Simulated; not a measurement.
# Si2Ni4, HSE06: a self-consistent calculation at fixed positions

Program: an electronic-structure code (development build), plane waves with its own PAW datasets. The cell is a known structure type with other elements put in, at an estimated volume. It was generated, and needn't be a real material.

## Input

Lengths are in Å, energies in eV and positions fractional. Keys for the starting density, mixing and convergence are left out.

```yaml
crystal:
  lattice:
    - [-2.735086, 2.735086, 2.327371]
    - [2.735086, -2.735086, 2.327371]
    - [2.735086, 2.735086, -2.327371]
  atoms:
    - { symbol: Si, position: [0.25, 0.25, 0.0] }
    - { symbol: Si, position: [0.75, 0.75, 0.0] }
    - { symbol: Ni, position: [0.6677, 0.1677, 0.8354] }
    - { symbol: Ni, position: [0.1677, 0.3323, 0.5] }
    - { symbol: Ni, position: [0.3323, 0.8323, 0.1646] }
    - { symbol: Ni, position: [0.8323, 0.6677, 0.5] }
kpoints:
  mp_grid: { grid: [3, 3, 3], shift: [0, 0, 0] }
magnetization:
  spin_polarized: false
scf:
  occupations: { method: fermi_dirac }
hamiltonian:
  pseudopotentials: { kind: paw }
  xc: hse06
basis:
  ecutwfc: 420
```

## Result

The hybrid ran on the mesh above. Its free energy and density were then corrected to a 5×5×5 mesh, by adding the change that a PBE run showed between the two meshes.

- Free energy: -24625.4347 eV per cell, -4104.2391 eV per atom (its zero depends on the PAW datasets)
- Valence electrons: 80
- k-points at the start of the run: 6
- Spin: not polarised

Electrons near each atom are the smooth valence density's integral over a sphere (radii in Å: Si 1.40, Ni 1.38). The spheres may overlap, only waves up to 11 Å⁻¹ are summed, and the values aren't ionic charges.

| Atom | Electrons |
|---|---|
| Si 1 | 4.10 |
| Si 2 | 4.10 |
| Ni 3 | 17.95 |
| Ni 4 | 17.95 |
| Ni 5 | 17.95 |
| Ni 6 | 17.95 |

Long-wave Fourier components of the smooth valence density, as its integral over the cell times exp(-iG·r), in electrons:

| h k l | d, Å | Re | Im |
|---|---|---|---|
| 0 0 1 | 3.868 | -11.1 | 0.00 |
| 1 -1 0 | 3.868 | -11.1 | 0.00 |
| 1 -1 1 | 2.735 | -25.2 | 0.00 |
| 1 -1 -1 | 2.735 | -25.2 | 0.00 |
| 1 1 -1 | 2.327 | 46.6 | 0.00 |
| 0 1 1 | 2.166 | 33.4 | 0.00 |
| 0 1 -2 | 2.166 | -33.4 | 0.00 |
| 1 0 1 | 2.166 | -33.4 | 0.00 |
| 1 0 -2 | 2.166 | 33.4 | 0.00 |
| 1 -2 0 | 2.166 | -33.4 | 0.00 |
| 1 -2 1 | 2.166 | 33.4 | 0.00 |
| 2 -1 0 | 2.166 | 33.4 | 0.00 |
| 2 -1 -1 | 2.166 | -33.4 | 0.00 |
| 0 2 -1 | 1.994 | -10.2 | 0.00 |

This state isn't known to be the ground state.
